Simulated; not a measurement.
# Mg4Er4, r2SCAN: a self-consistent calculation at fixed positions

Program: an electronic-structure code (development build), plane waves with its own PAW datasets. The cell is strained, with displaced atoms. It was generated, and needn't be a real material.

## Input

Lengths are in Å, energies in eV and positions fractional. Keys for the starting density, mixing and convergence are left out.

```yaml
crystal:
  lattice:
    - [7.696114, 3.806059, -0.016037]
    - [0.113292, 7.385535, -0.012253]
    - [-0.004955, -0.006127, 3.873196]
  atoms:
    - { symbol: Mg, position: [0.262795, 0.119387, 0.502239] }
    - { symbol: Mg, position: [0.229199, 0.635945, 0.497497] }
    - { symbol: Mg, position: [0.757628, 0.377372, 0.523699] }
    - { symbol: Mg, position: [0.749526, 0.886186, 0.491274] }
    - { symbol: Er, position: [0.988024, 0.02273, 0.03693] }
    - { symbol: Er, position: [0.006204, 0.495627, 0.016931] }
    - { symbol: Er, position: [0.48931, 0.243883, 0.004535] }
    - { symbol: Er, position: [0.515564, 0.74163, 0.009962] }
kpoints:
  mp_grid: { grid: [3, 3, 5], shift: [0.0, 0.5, 0.0] }
magnetization:
  spin_polarized: false
scf:
  occupations: { method: fermi_dirac }
  lower_state_search: standard
hamiltonian:
  pseudopotentials: { kind: paw }
  xc: r2scan
basis:
  ecutwfc: 500
```

## Result

- Free energy: -56093.0776 eV per cell, -7011.6347 eV per atom (its zero depends on the PAW datasets)
- Energy extrapolated to zero smearing: -56092.3191 eV per cell
- Valence electrons: 128
- k-points at the start of the run: 23
- Spin: not polarised

Electrons near each atom are the smooth valence density's integral over a sphere (radii in Å: Mg 1.40, Er 1.40). The spheres may overlap, only waves up to 11 Å⁻¹ are summed, and the values aren't ionic charges.

| Atom | Electrons |
|---|---|
| Mg 1 | 8.96 |
| Mg 2 | 8.92 |
| Mg 3 | 8.97 |
| Mg 4 | 8.95 |
| Er 5 | 19.95 |
| Er 6 | 19.95 |
| Er 7 | 19.94 |
| Er 8 | 19.93 |

Long-wave Fourier components of the smooth valence density, as the integral over the cell of the density times exp(-iG·r), in electrons:

| h k l | d, Å | Re | Im |
|---|---|---|---|
| 1 0 0 | 7.637 | 0.96 | 1.46 |
| 1 1 0 | 6.727 | -3.73 | -0.49 |
| 0 1 0 | 6.570 | 0.56 | -3.10 |
| 2 1 0 | 4.252 | 7.52 | 2.70 |
| 1 -1 0 | 4.133 | 0.35 | 3.40 |
| 0 0 1 | 3.873 | 34.6 | -6.41 |
| 2 0 0 | 3.818 | 34.5 | 0.13 |
| 1 2 0 | 3.692 | 33.7 | 1.12 |
| 1 0 -1 | 3.458 | -0.69 | 4.86 |
| 1 0 1 | 3.451 | -1.57 | -2.79 |
| 2 2 0 | 3.364 | -1.93 | -4.26 |
| 1 1 -1 | 3.362 | -2.65 | -0.55 |
| 1 1 1 | 3.351 | -1.54 | -2.49 |
| 0 1 -1 | 3.339 | -2.74 | -0.08 |

This state isn't known to be the ground state. Spin polarisation was switched off, and a magnetic state may lie much lower.
